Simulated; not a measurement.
# O8Mo2Hg2, PBE: a self-consistent calculation at fixed positions

Program: an electronic-structure code (development build), plane waves with its own PAW datasets. The cell is disordered. It was generated, and needn't be a real material.

## Input

Lengths are in Å, energies in eV and positions fractional. Keys for the starting density, mixing and convergence are left out.

```yaml
crystal:
  lattice:
    - [5.240825, -0.466372, 0.208524]
    - [-0.1849, 6.245014, -0.253647]
    - [0.45634, -1.09558, 5.711927]
  atoms:
    - { symbol: O, position: [0.753021, 0.495297, 0.686388] }
    - { symbol: O, position: [0.003252, 0.279819, 0.716153] }
    - { symbol: O, position: [0.408972, 0.783218, 0.930089] }
    - { symbol: O, position: [0.806309, 0.145306, 0.433707] }
    - { symbol: O, position: [0.04333, 0.683381, 0.855453] }
    - { symbol: O, position: [0.147631, 0.998953, 0.831708] }
    - { symbol: O, position: [0.981306, 0.25949, 0.059976] }
    - { symbol: O, position: [0.741503, 0.966461, 0.707928] }
    - { symbol: Mo, position: [0.307296, 0.028118, 0.385437] }
    - { symbol: Mo, position: [0.776111, 0.705973, 0.274124] }
    - { symbol: Hg, position: [0.224655, 0.523567, 0.446655] }
    - { symbol: Hg, position: [0.509287, 0.276439, 0.969934] }
kpoints:
  mp_grid: { grid: [4, 3, 3], shift: [0.0, 0.5, 0.0] }
magnetization:
  spin_polarized: false
scf:
  occupations: { method: fermi_dirac }
  lower_state_search: "off"
hamiltonian:
  pseudopotentials: { kind: paw }
  xc: pbe
basis:
  ecutwfc: 420
```

## Result

- Free energy: -42041.3979 eV per cell, -3503.4498 eV per atom (its zero depends on the PAW datasets)
- Energy extrapolated to zero smearing: -42041.1511 eV per cell
- Valence electrons: 116
- k-points at the start of the run: 19
- Spin: not polarised

Electrons near each atom are the smooth valence density's integral over a sphere (radii in Å: O 0.95, Mo 1.40, Hg 1.40). The spheres may overlap, only waves up to 11 Å⁻¹ are summed, and the values aren't ionic charges.

| Atom | Electrons |
|---|---|
| O 1 | 5.24 |
| O 2 | 5.22 |
| O 3 | 5.20 |
| O 4 | 5.24 |
| O 5 | 5.21 |
| O 6 | 5.20 |
| O 7 | 5.23 |
| O 8 | 5.20 |
| Mo 9 | 11.86 |
| Mo 10 | 11.85 |
| Hg 11 | 18.42 |
| Hg 12 | 18.35 |

Long-wave Fourier components of the smooth valence density, as its integral over the cell times exp(-iG·r), in electrons:

| h k l | d, Å | Re | Im |
|---|---|---|---|
| 0 1 0 | 6.060 | -5.58 | -9.27 |
| 0 0 1 | 5.644 | -3.19 | 1.65 |
| 1 0 0 | 5.197 | 0.05 | -7.32 |
| 0 1 -1 | 4.666 | -1.88 | -12.8 |
| 1 -1 0 | 4.138 | -3.59 | -4.37 |
| 1 0 1 | 4.050 | -15.4 | 11.9 |
| 1 -1 1 | 3.789 | 4.73 | -26.3 |
| 1 1 0 | 3.776 | -3.91 | 8.01 |
| 0 1 1 | 3.744 | 10.5 | -7.39 |
| 1 0 -1 | 3.630 | -8.25 | 3.65 |
| 1 1 -1 | 3.223 | 5.42 | -11.0 |
| 1 1 1 | 3.061 | 7.28 | 8.14 |
| 0 2 0 | 3.030 | -2.87 | -7.52 |
| 1 -1 -1 | 3.015 | 1.87 | -13.4 |

This state isn't known to be the ground state.
